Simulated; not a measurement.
# NaFeZr2F11, PBE: a self-consistent calculation at fixed positions

Program: an electronic-structure code (development build), plane waves with its own PAW datasets. The cell is strained, with displaced atoms. It was generated, and needn't be a real material.

## Input

Lengths are in Å, energies in eV and positions fractional. Keys for the starting density, mixing and convergence are left out.

```yaml
crystal:
  lattice:
    - [4.480052, 3.333108, -0.053243]
    - [4.475854, -3.327455, -0.069761]
    - [3.478835, -0.014929, -6.977153]
  atoms:
    - { symbol: Na, position: [0.01531, 0.987858, 0.006069] }
    - { symbol: Fe, position: [0.021411, 0.996217, 0.487097] }
    - { symbol: Zr, position: [0.483681, 0.500305, 0.767092] }
    - { symbol: Zr, position: [0.483758, 0.511843, 0.234038] }
    - { symbol: F, position: [0.505801, 0.500269, 0.515497] }
    - { symbol: F, position: [0.311341, 0.672625, 0.004877] }
    - { symbol: F, position: [0.685118, 0.330922, 0.996049] }
    - { symbol: F, position: [0.253483, 0.26833, 0.35476] }
    - { symbol: F, position: [0.750226, 0.731554, 0.648042] }
    - { symbol: F, position: [0.273896, 0.256194, 0.896382] }
    - { symbol: F, position: [0.727433, 0.719986, 0.118077] }
    - { symbol: F, position: [0.233029, 0.811651, 0.674962] }
    - { symbol: F, position: [0.181912, 0.79743, 0.302955] }
    - { symbol: F, position: [0.757153, 0.216463, 0.298127] }
    - { symbol: F, position: [0.826082, 0.217202, 0.688454] }
kpoints:
  mp_grid: { grid: [4, 4, 3], shift: [0.0, 0.0, 0.0] }
magnetization:
  spin_polarized: false
scf:
  occupations: { method: fermi_dirac }
  lower_state_search: "off"
hamiltonian:
  pseudopotentials: { kind: paw }
  xc: pbe
basis:
  ecutwfc: 420
```

## Result

- Free energy: -23241.4751 eV per cell, -1549.4317 eV per atom (its zero depends on the PAW datasets)
- Energy extrapolated to zero smearing: -23241.4454 eV per cell
- Valence electrons: 126
- k-points at the start of the run: 26
- Spin: not polarised

Electrons near each atom are the smooth valence density's integral over a sphere (radii in Å: Na 1.40, Fe 1.40, Zr 1.40, F 0.96). The spheres may overlap, only waves up to 11 Å⁻¹ are summed, and the values aren't ionic charges.

| Atom | Electrons |
|---|---|
| Na 1 | 8.56 |
| Fe 2 | 15.51 |
| Zr 3 | 10.91 |
| Zr 4 | 11.00 |
| F 5 | 6.81 |
| F 6 | 6.79 |
| F 7 | 6.75 |
| F 8 | 6.80 |
| F 9 | 6.74 |
| F 10 | 6.83 |
| F 11 | 6.83 |
| F 12 | 6.76 |
| F 13 | 6.77 |
| F 14 | 6.76 |
| F 15 | 6.70 |

Long-wave Fourier components of the smooth valence density, as its integral over the cell times exp(-iG·r), in electrons:

| h k l | d, Å | Re | Im |
|---|---|---|---|
| 0 0 1 | 6.929 | -5.19 | -1.78 |
| 1 0 0 | 5.117 | -2.79 | -4.13 |
| 0 1 0 | 5.100 | -4.48 | 1.01 |
| 0 1 1 | 4.854 | -10.9 | -1.52 |
| 1 0 1 | 4.844 | -11.5 | -0.18 |
| 1 1 1 | 4.441 | -4.91 | 0.41 |
| 1 1 0 | 3.980 | 53.3 | -3.12 |
| 1 0 -1 | 3.641 | -7.19 | 2.14 |
| 0 1 -1 | 3.624 | -8.30 | 0.49 |
| 1 1 2 | 3.537 | -0.16 | -3.17 |
| 0 0 2 | 3.464 | 5.19 | -1.78 |
| 0 1 2 | 3.369 | 39.2 | 2.87 |
| 1 0 2 | 3.358 | 37.4 | -1.37 |
| 1 -1 0 | 3.330 | 33.3 | -4.13 |

This state isn't known to be the ground state.
